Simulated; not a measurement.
# Bi2Cs2, r2SCANh: a self-consistent calculation at fixed positions

Program: an electronic-structure code (development build), plane waves with its own PAW datasets. The cell is a known structure type with other elements put in, then strained and with its atoms displaced. It was generated, and needn't be a real material.

## Input

Lengths are in Å, energies in eV and positions fractional. Keys for the starting density, mixing and convergence are left out.

```yaml
crystal:
  lattice:
    - [2.679965, 4.697699, 0.047796]
    - [-2.734906, 4.72942, -0.015069]
    - [0.101345, 0.030461, 8.666755]
  atoms:
    - { symbol: Bi, position: [0.322832, 0.323991, 0.365417] }
    - { symbol: Bi, position: [0.663241, 0.671888, 0.887953] }
    - { symbol: Cs, position: [0.324549, 0.338083, 0.99594] }
    - { symbol: Cs, position: [0.671322, 0.665458, 0.502037] }
kpoints:
  mp_grid: { grid: [3, 3, 1], shift: [0, 0, 0] }
magnetization:
  spin_polarized: false
scf:
  occupations: { method: fermi_dirac }
hamiltonian:
  pseudopotentials: { kind: paw }
  xc: r2scanh
basis:
  ecutwfc: 500
```

## Result

The hybrid ran on the mesh above. Its free energy and density were then corrected to a 4×4×2 mesh, by adding the change that an r2SCAN run showed between the two meshes.

- Free energy: -36188.1338 eV per cell, -9047.0334 eV per atom (its zero depends on the PAW datasets)
- Valence electrons: 48
- k-points at the start of the run: 5
- Spin: not polarised

Electrons near each atom are the smooth valence density's integral over a sphere (radii in Å: Bi 1.40, Cs 1.40). The spheres may overlap, only waves up to 11 Å⁻¹ are summed, and the values aren't ionic charges.

| Atom | Electrons |
|---|---|
| Bi 1 | 12.86 |
| Bi 2 | 12.87 |
| Cs 3 | 6.73 |
| Cs 4 | 6.72 |

Long-wave Fourier components of the smooth valence density, as its integral over the cell times exp(-iG·r), in electrons:

| h k l | d, Å | Re | Im |
|---|---|---|---|
| 0 0 1 | 8.665 | 1.38 | -1.13 |
| 0 1 0 | 4.719 | -16.0 | 0.00 |
| 1 1 0 | 4.713 | -18.3 | -0.81 |
| 1 0 0 | 4.671 | -15.8 | -0.49 |
| 0 0 2 | 4.332 | 10.5 | 21.5 |
| 0 1 -1 | 4.173 | 12.2 | 4.75 |
| 1 1 1 | 4.153 | 12.1 | -2.97 |
| 1 0 1 | 4.153 | -13.8 | 4.33 |
| 1 1 -1 | 4.128 | -11.8 | -5.31 |
| 0 1 1 | 4.115 | -13.6 | 5.17 |
| 1 0 -1 | 4.071 | 11.7 | 4.66 |
| 0 1 -2 | 3.218 | -4.15 | 9.90 |
| 1 0 2 | 3.215 | -2.82 | -5.97 |
| 1 1 2 | 3.201 | -3.33 | -11.3 |

This state isn't known to be the ground state.
